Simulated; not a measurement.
# Ni3Y3In3, r2SCAN: a self-consistent calculation at fixed positions

Program: an electronic-structure code (development build), plane waves with its own PAW datasets. The cell is a known structure type with other elements put in, at an estimated volume. It was generated, and needn't be a real material.

## Input

Lengths are in Å, energies in eV and positions fractional. Keys for the starting density, mixing and convergence are left out.

```yaml
crystal:
  lattice:
    - [7.370814, 0.0, 0.0]
    - [-3.685407, 6.383314, 0.0]
    - [0.0, 0.0, 3.804915]
  atoms:
    - { symbol: Ni, position: [0.3333, 0.6667, 0.0] }
    - { symbol: Ni, position: [0.6667, 0.3333, 0.0] }
    - { symbol: "Y", position: [0.40603, 0.0, 0.5] }
    - { symbol: "Y", position: [0.59397, 0.59397, 0.5] }
    - { symbol: "Y", position: [0.0, 0.40603, 0.5] }
    - { symbol: In, position: [0.7427, 0.0, 0.0] }
    - { symbol: In, position: [0.2573, 0.2573, 0.0] }
    - { symbol: In, position: [0.0, 0.7427, 0.0] }
    - { symbol: Ni, position: [0.0, 0.0, 0.5] }
kpoints:
  mp_grid: { grid: [3, 3, 5], shift: [0.0, 0.0, 0.5] }
magnetization:
  spin_polarized: false
scf:
  occupations: { method: fermi_dirac }
  lower_state_search: "off"
hamiltonian:
  pseudopotentials: { kind: paw }
  xc: r2scan
basis:
  ecutwfc: 500
```

## Result

- Free energy: -45955.6461 eV per cell, -5106.1829 eV per atom (its zero depends on the PAW datasets)
- Energy extrapolated to zero smearing: -45955.5607 eV per cell
- Valence electrons: 126
- k-points at the start of the run: 12
- Spin: not polarised

Electrons near each atom are the smooth valence density's integral over a sphere (radii in Å: Ni 1.38, Y 1.40, In 1.40). The spheres may overlap, only waves up to 11 Å⁻¹ are summed, and the values aren't ionic charges.

| Atom | Electrons |
|---|---|
| Ni 1 | 17.62 |
| Ni 2 | 17.62 |
| Y 3 | 8.85 |
| Y 4 | 8.85 |
| Y 5 | 8.85 |
| In 6 | 11.64 |
| In 7 | 11.64 |
| In 8 | 11.64 |
| Ni 9 | 17.70 |

Long-wave Fourier components of the smooth valence density, as its integral over the cell times exp(-iG·r), in electrons:

| h k l | d, Å | Re | Im |
|---|---|---|---|
| 0 1 0 | 6.383 | 4.31 | 0.00 |
| 1 0 0 | 6.383 | 4.31 | 0.00 |
| 1 -1 0 | 6.383 | 4.29 | 0.00 |
| 0 0 1 | 3.805 | 22.5 | 0.00 |
| 1 1 0 | 3.685 | 26.8 | 5.45 |
| 1 -2 0 | 3.685 | 26.8 | 5.45 |
| 2 -1 0 | 3.685 | 26.8 | -5.45 |
| 0 1 1 | 3.268 | -17.3 | 0.00 |
| 0 1 -1 | 3.268 | -17.3 | 0.00 |
| 1 0 1 | 3.268 | -17.3 | 0.00 |
| 1 0 -1 | 3.268 | -17.3 | 0.00 |
| 1 -1 1 | 3.268 | -17.3 | 0.00 |
| 1 -1 -1 | 3.268 | -17.3 | 0.00 |
| 0 2 0 | 3.192 | 1.88 | 0.00 |

This state isn't known to be the ground state.
